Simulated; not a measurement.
# Sc6Sb2Fe, a composed functional: a self-consistent calculation at fixed positions

Program: an electronic-structure code (development build), plane waves with its own PAW datasets. The cell is strained, with displaced atoms. It was generated, and needn't be a real material.

## Input

Lengths are in Å, energies in eV and positions fractional. Keys for the starting density, mixing and convergence are left out.

```yaml
crystal:
  lattice:
    - [3.885751, 6.947562, -0.206942]
    - [-3.744225, 6.865852, 0.018658]
    - [-0.117067, -0.056409, 3.772999]
  atoms:
    - { symbol: Sc, position: [0.21037, 0.779706, 0.983856] }
    - { symbol: Sc, position: [0.76713, 0.981985, 0.999084] }
    - { symbol: Sc, position: [0.999375, 0.227863, 0.956059] }
    - { symbol: Sb, position: [0.340466, 0.340113, 0.980262] }
    - { symbol: Sb, position: [0.662383, 0.672988, 0.976241] }
    - { symbol: Sc, position: [0.606081, 0.407196, 0.510096] }
    - { symbol: Sc, position: [0.379421, 0.002885, 0.49252] }
    - { symbol: Sc, position: [0.001756, 0.589833, 0.497634] }
    - { symbol: Fe, position: [0.009847, 0.010279, 0.525287] }
kpoints:
  mp_grid: { grid: [3, 3, 5], shift: [0.0, 0.5, 0.5] }
magnetization:
  spin_polarized: false
scf:
  occupations: { method: cold, width: 0.0257 }
  lower_state_search: "off"
hamiltonian:
  pseudopotentials: { kind: paw }
  xc:
    exchange: { pbe: { weight: 1.0, kappa: 1.062, mu: 0.2379 } }
    correlation: lyp
basis:
  ecutwfc: 420
```

## Result

- Free energy: -30361.2955 eV per cell, -3373.4773 eV per atom (its zero depends on the PAW datasets)
- Energy extrapolated to zero smearing: -30361.2952 eV per cell
- Valence electrons: 112
- k-points at the start of the run: 23
- Spin: not polarised

Electrons near each atom are the smooth valence density's integral over a sphere (radii in Å: Sc 1.40, Sb 1.40, Fe 1.40). The spheres may overlap, only waves up to 11 Å⁻¹ are summed, and the values aren't ionic charges.

| Atom | Electrons |
|---|---|
| Sc 1 | 9.76 |
| Sc 2 | 9.55 |
| Sc 3 | 9.75 |
| Sb 4 | 13.33 |
| Sb 5 | 13.37 |
| Sc 6 | 9.49 |
| Sc 7 | 9.51 |
| Sc 8 | 9.51 |
| Fe 9 | 15.93 |

Long-wave Fourier components of the smooth valence density, as its integral over the cell times exp(-iG·r), in electrons:

| h k l | d, Å | Re | Im |
|---|---|---|---|
| 1 1 0 | 6.904 | 7.82 | -2.63 |
| 1 0 0 | 6.726 | 9.00 | -1.31 |
| 0 1 0 | 6.615 | 7.82 | 0.28 |
| 2 1 0 | 3.974 | 18.9 | -0.74 |
| 1 2 0 | 3.905 | 17.7 | -7.13 |
| 1 -1 0 | 3.809 | 20.6 | -4.08 |
| 0 0 1 | 3.767 | 7.84 | 7.88 |
| 2 2 0 | 3.452 | 4.38 | -3.85 |
| 1 0 -1 | 3.384 | -9.74 | -0.82 |
| 2 0 0 | 3.363 | 6.55 | -3.18 |
| 1 1 -1 | 3.346 | -11.2 | 1.81 |
| 0 1 1 | 3.330 | -6.68 | 2.83 |
| 0 2 0 | 3.308 | 8.53 | 1.26 |
| 1 1 1 | 3.269 | -7.06 | 6.61 |

This state isn't known to be the ground state.
